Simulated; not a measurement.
# F4S8, a composed functional: a self-consistent calculation at fixed positions

Program: an electronic-structure code (development build), plane waves with its own PAW datasets. The cell is a known structure type with other elements put in, at an estimated volume, with no exact symmetry. It was generated, and needn't be a real material.

## Input

Lengths are in Å, energies in eV and positions fractional. Keys for the starting density, mixing and convergence are left out.

```yaml
crystal:
  lattice:
    - [5.3829907, 0.00333152, 0.01935923]
    - [0.00185341, 3.01630724, -0.00587015]
    - [0.04335903, -0.02362651, 12.23359283]
  atoms:
    - { symbol: F, position: [0.539919, 0.937763, 0.99435] }
    - { symbol: F, position: [0.426232, 0.469681, 0.488654] }
    - { symbol: F, position: [0.887061, 0.437864, 0.009225] }
    - { symbol: F, position: [0.092824, 0.981613, 0.518222] }
    - { symbol: S, position: [0.28174, 0.464651, 0.12012] }
    - { symbol: S, position: [0.701803, 0.96135, 0.580194] }
    - { symbol: S, position: [0.375511, 0.05392, 0.33214] }
    - { symbol: S, position: [0.619751, 0.478276, 0.847825] }
    - { symbol: S, position: [0.827889, 0.450126, 0.412155] }
    - { symbol: S, position: [0.157285, 0.973861, 0.885489] }
    - { symbol: S, position: [0.832273, 0.998053, 0.144555] }
    - { symbol: S, position: [0.222114, 0.62781, 0.64109] }
kpoints:
  mp_grid: { grid: [4, 6, 2], shift: [0.5, 0.5, 0.0] }
magnetization:
  spin_polarized: false
scf:
  occupations: { method: fermi_dirac, width: 0.0954 }
  lower_state_search: "off"
hamiltonian:
  pseudopotentials: { kind: paw }
  xc:
    exchange: { pbe: { weight: 1.0, kappa: 0.623, mu: 0.1856 } }
    correlation: pbesol
basis:
  ecutwfc: 420
```

## Result

- Free energy: -10375.3755 eV per cell, -864.6146 eV per atom (its zero depends on the PAW datasets)
- Energy extrapolated to zero smearing: -10375.2013 eV per cell
- Valence electrons: 76
- k-points at the start of the run: 24
- Spin: not polarised

Electrons near each atom are the smooth valence density's integral over a sphere (radii in Å: F 0.96, S 1.32). The spheres may overlap, only waves up to 11 Å⁻¹ are summed, and the values aren't ionic charges.

| Atom | Electrons |
|---|---|
| F 1 | 6.54 |
| F 2 | 6.60 |
| F 3 | 6.56 |
| F 4 | 6.62 |
| S 5 | 4.73 |
| S 6 | 4.83 |
| S 7 | 4.74 |
| S 8 | 4.71 |
| S 9 | 4.83 |
| S 10 | 4.73 |
| S 11 | 4.74 |
| S 12 | 4.84 |

Long-wave Fourier components of the smooth valence density, as its integral over the cell times exp(-iG·r), in electrons:

| h k l | d, Å | Re | Im |
|---|---|---|---|
| 0 0 1 | 12.233 | -0.94 | -0.62 |
| 0 0 2 | 6.117 | 25.4 | -1.29 |
| 1 0 0 | 5.383 | -2.89 | -1.14 |
| 1 0 1 | 4.940 | 1.17 | 7.56 |
| 1 0 -1 | 4.914 | -0.86 | 7.57 |
| 0 0 3 | 4.078 | -3.81 | 1.81 |
| 1 0 2 | 4.055 | -0.76 | -2.12 |
| 1 0 -2 | 4.027 | 1.33 | 7.37 |
| 1 0 3 | 3.262 | 0.46 | 4.88 |
| 1 0 -3 | 3.239 | -4.26 | 5.09 |
| 0 0 4 | 3.058 | 5.64 | -2.79 |
| 0 1 0 | 3.016 | 0.77 | -0.11 |
| 0 1 -1 | 2.931 | 3.33 | -0.29 |
| 0 1 1 | 2.926 | -3.31 | -0.44 |

This state isn't known to be the ground state.
